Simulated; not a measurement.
# Ni2C2O6, r2SCAN: a self-consistent calculation at fixed positions

Program: an electronic-structure code (development build), plane waves with its own PAW datasets. The cell matches entry 9007712 of the Crystallography Open Database, at 0.977 times its volume per atom.

## Input

Lengths are in Å, energies in eV and positions fractional. Keys for the starting density, mixing and convergence are left out.

```yaml
crystal:
  lattice:
    - [2.28797251, 1.32095845, 4.87358933]
    - [-2.28797251, 1.32095845, 4.87358933]
    - [0.0, -2.64192683, 4.87358933]
  atoms:
    - { symbol: Ni, position: [0.0, 0.0, 0.0], spin: 2.0 }
    - { symbol: Ni, position: [0.5, 0.5, 0.5], spin: -2.0 }
    - { symbol: C, position: [0.25, 0.25, 0.25], spin: 0.0 }
    - { symbol: C, position: [0.75, 0.75, 0.75], spin: 0.0 }
    - { symbol: O, position: [0.9701, 0.25, 0.5299], spin: 0.0 }
    - { symbol: O, position: [0.5299, 0.9701, 0.25], spin: 0.0 }
    - { symbol: O, position: [0.25, 0.5299, 0.9701], spin: 0.0 }
    - { symbol: O, position: [0.0299, 0.75, 0.4701], spin: 0.0 }
    - { symbol: O, position: [0.4701, 0.0299, 0.75], spin: 0.0 }
    - { symbol: O, position: [0.75, 0.4701, 0.0299], spin: 0.0 }
kpoints:
  mp_grid: { grid: [5, 5, 5], shift: [0.0, 0.0, 0.0] }
magnetization:
  spin_polarized: true
scf:
  occupations: { method: gaussian, width: 0.0118 }
hamiltonian:
  pseudopotentials: { kind: paw }
  xc: r2scan
basis:
  ecutwfc: 500
```

## Result

- Free energy: -15603.8965 eV per cell, -1560.3896 eV per atom (its zero depends on the PAW datasets)
- Energy extrapolated to zero smearing: -15603.8965 eV per cell
- Valence electrons: 80
- k-points at the start of the run: 23
- Spin: collinear
- Total spin moment of the cell: about 0.0 μB

Electrons near each atom are the smooth valence density's integral over a sphere (radii in Å: Ni 1.38, C 1.06, O 0.95). The spheres may overlap, only waves up to 11 Å⁻¹ are summed, and the values aren't ionic charges. The spin moments are the program's own, from other spheres that don't overlap.

| Atom | Electrons | Spin moment, μB |
|---|---|---|
| Ni 1 | 17.52 | 1.67 |
| Ni 2 | 17.52 | -1.67 |
| C 3 | 6.00 | 0.00 |
| C 4 | 6.00 | 0.00 |
| O 5 | 6.04 | 0.00 |
| O 6 | 6.04 | 0.00 |
| O 7 | 6.04 | 0.00 |
| O 8 | 6.04 | 0.00 |
| O 9 | 6.04 | 0.00 |
| O 10 | 6.04 | 0.00 |

Long-wave Fourier components of the smooth valence density, as its integral over the cell times exp(-iG·r), in electrons:

| h k l | d, Å | Re | Im |
|---|---|---|---|
| 1 1 0 | 3.484 | 17.9 | 0.00 |
| 0 1 1 | 3.484 | 17.9 | 0.00 |
| 1 0 1 | 3.484 | 17.9 | 0.00 |
| 1 2 1 | 2.687 | 34.1 | 0.00 |
| 2 1 1 | 2.687 | 34.1 | 0.00 |
| 1 1 2 | 2.687 | 34.1 | 0.00 |
| 2 2 2 | 2.437 | -1.86 | 0.00 |
| 0 1 -1 | 2.288 | 16.5 | 0.00 |
| 1 0 -1 | 2.288 | 16.5 | 0.00 |
| 1 -1 0 | 2.288 | 16.5 | 0.00 |
| 1 2 0 | 2.071 | -14.9 | 0.00 |
| 0 2 1 | 2.071 | 14.9 | 0.00 |
| 2 1 0 | 2.071 | 14.9 | 0.00 |
| 0 1 2 | 2.071 | -14.9 | 0.00 |

This state isn't known to be the ground state.
